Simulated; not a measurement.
# S2Nb, r2SCAN: a self-consistent calculation at fixed positions

Program: an electronic-structure code (development build), plane waves with its own PAW datasets. The cell is a crystal's, with a point defect. It was generated, and needn't be a real material.

## Input

Lengths are in Å, energies in eV and positions fractional. Keys for the starting density, mixing and convergence are left out.

```yaml
crystal:
  lattice:
    - [3.392737, -0.009074, 0.000894]
    - [1.704325, -2.971911, -0.002763]
    - [-0.004, -0.016376, -15.16487]
  atoms:
    - { symbol: S, position: [0.261042, 0.472041, 0.397682] }
    - { symbol: Nb, position: [0.275844, 0.458573, 0.598411] }
    - { symbol: S, position: [0.959417, 0.128306, 0.502089] }
kpoints:
  mp_grid: { grid: [6, 6, 2], shift: [0.0, 0.0, 0.0] }
magnetization:
  spin_polarized: false
scf:
  occupations: { method: fermi_dirac }
  lower_state_search: "off"
hamiltonian:
  pseudopotentials: { kind: paw }
  xc: r2scan
basis:
  ecutwfc: 500
```

## Result

- Free energy: -6372.4632 eV per cell, -2124.1544 eV per atom (its zero depends on the PAW datasets)
- Energy extrapolated to zero smearing: -6372.4089 eV per cell
- Valence electrons: 25
- k-points at the start of the run: 40
- Spin: not polarised

Electrons near each atom are the smooth valence density's integral over a sphere (radii in Å: S 1.32, Nb 1.40). The spheres may overlap, only waves up to 11 Å⁻¹ are summed, and the values aren't ionic charges.

| Atom | Electrons |
|---|---|
| S 1 | 5.06 |
| Nb 2 | 11.20 |
| S 3 | 5.54 |

Long-wave Fourier components of the smooth valence density, as the integral over the cell of the density times exp(-iG·r), in electrons:

| h k l | d, Å | Re | Im |
|---|---|---|---|
| 0 0 1 | 15.165 | -20.7 | 3.86 |
| 0 0 2 | 7.582 | 10.5 | -5.96 |
| 0 0 3 | 5.055 | -0.04 | 5.71 |
| 0 0 4 | 3.791 | -6.17 | -3.65 |
| 0 0 5 | 3.033 | 7.08 | 0.86 |
| 0 1 0 | 2.967 | -6.91 | -3.90 |
| 1 1 0 | 2.952 | 1.22 | 7.51 |
| 1 0 0 | 2.939 | 1.19 | -8.04 |
| 0 1 1 | 2.913 | 5.98 | 1.36 |
| 0 1 -1 | 2.911 | 4.49 | 5.48 |
| 1 1 1 | 2.898 | -3.48 | -5.92 |
| 1 1 -1 | 2.897 | 0.83 | -5.65 |
| 1 0 -1 | 2.886 | -3.49 | 6.74 |
| 1 0 1 | 2.884 | 0.81 | 5.91 |

This state isn't known to be the ground state.
